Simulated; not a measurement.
# Bi4MnS7, PBE: a self-consistent calculation at fixed positions

Program: an electronic-structure code (development build), plane waves with its own PAW datasets. The cell is disordered. It was generated, and needn't be a real material.

## Input

Lengths are in Å, energies in eV and positions fractional. Keys for the starting density, mixing and convergence are left out.

```yaml
crystal:
  lattice:
    - [7.365456, -0.04297, 0.247222]
    - [-0.204568, 6.548642, -0.981108]
    - [0.190097, 0.272289, 6.297347]
  atoms:
    - { symbol: Bi, position: [0.683994, 0.435126, 0.323525] }
    - { symbol: Bi, position: [0.335222, 0.212076, 0.569352] }
    - { symbol: Bi, position: [0.329833, 0.716931, 0.755983] }
    - { symbol: Bi, position: [0.849246, 0.832196, 0.094963] }
    - { symbol: Mn, position: [0.180922, 0.451248, 0.15843] }
    - { symbol: S, position: [0.0062, 0.473859, 0.593803] }
    - { symbol: S, position: [0.048329, 0.878547, 0.500236] }
    - { symbol: S, position: [0.704397, 0.897812, 0.670791] }
    - { symbol: S, position: [0.230571, 0.000306, 0.146883] }
    - { symbol: S, position: [0.674446, 0.503685, 0.803225] }
    - { symbol: S, position: [0.991396, 0.168226, 0.844796] }
    - { symbol: S, position: [0.533349, 0.164091, 0.961995] }
kpoints:
  mp_grid: { grid: [3, 3, 3], shift: [0.0, 0.0, 0.5] }
magnetization:
  spin_polarized: false
scf:
  occupations: { method: fermi_dirac }
  lower_state_search: "off"
hamiltonian:
  pseudopotentials: { kind: paw }
  xc: pbe
basis:
  ecutwfc: 420
```

## Result

- Free energy: -59790.8154 eV per cell, -4982.5679 eV per atom (its zero depends on the PAW datasets)
- Energy extrapolated to zero smearing: -59790.5600 eV per cell
- Valence electrons: 117
- k-points at the start of the run: 14
- Spin: not polarised

Electrons near each atom are the smooth valence density's integral over a sphere (radii in Å: Bi 1.40, Mn 1.40, S 1.32). The spheres may overlap, only waves up to 11 Å⁻¹ are summed, and the values aren't ionic charges.

| Atom | Electrons |
|---|---|
| Bi 1 | 12.63 |
| Bi 2 | 12.61 |
| Bi 3 | 12.62 |
| Bi 4 | 12.59 |
| Mn 5 | 13.71 |
| S 6 | 5.05 |
| S 7 | 5.06 |
| S 8 | 5.03 |
| S 9 | 5.05 |
| S 10 | 5.06 |
| S 11 | 5.03 |
| S 12 | 5.03 |

Long-wave Fourier components of the smooth valence density, as its integral over the cell times exp(-iG·r), in electrons:

| h k l | d, Å | Re | Im |
|---|---|---|---|
| 1 0 0 | 7.350 | 2.30 | -8.66 |
| 0 1 0 | 6.583 | -10.3 | -0.96 |
| 0 0 1 | 6.259 | 2.04 | 1.29 |
| 1 -1 0 | 4.992 | 10.3 | -6.82 |
| 1 0 1 | 4.912 | 13.9 | -6.14 |
| 1 1 0 | 4.821 | -5.57 | 8.14 |
| 0 1 -1 | 4.791 | 9.42 | -1.58 |
| 1 0 -1 | 4.632 | -1.19 | 14.1 |
| 0 1 1 | 4.318 | -2.86 | 18.7 |
| 1 -1 1 | 4.151 | -8.61 | 5.76 |
| 1 1 -1 | 3.890 | -8.38 | 2.52 |
| 1 1 1 | 3.752 | 7.77 | 14.2 |
| 1 -1 -1 | 3.694 | 8.44 | 20.2 |
| 2 0 0 | 3.675 | -21.8 | 0.68 |

This state isn't known to be the ground state.
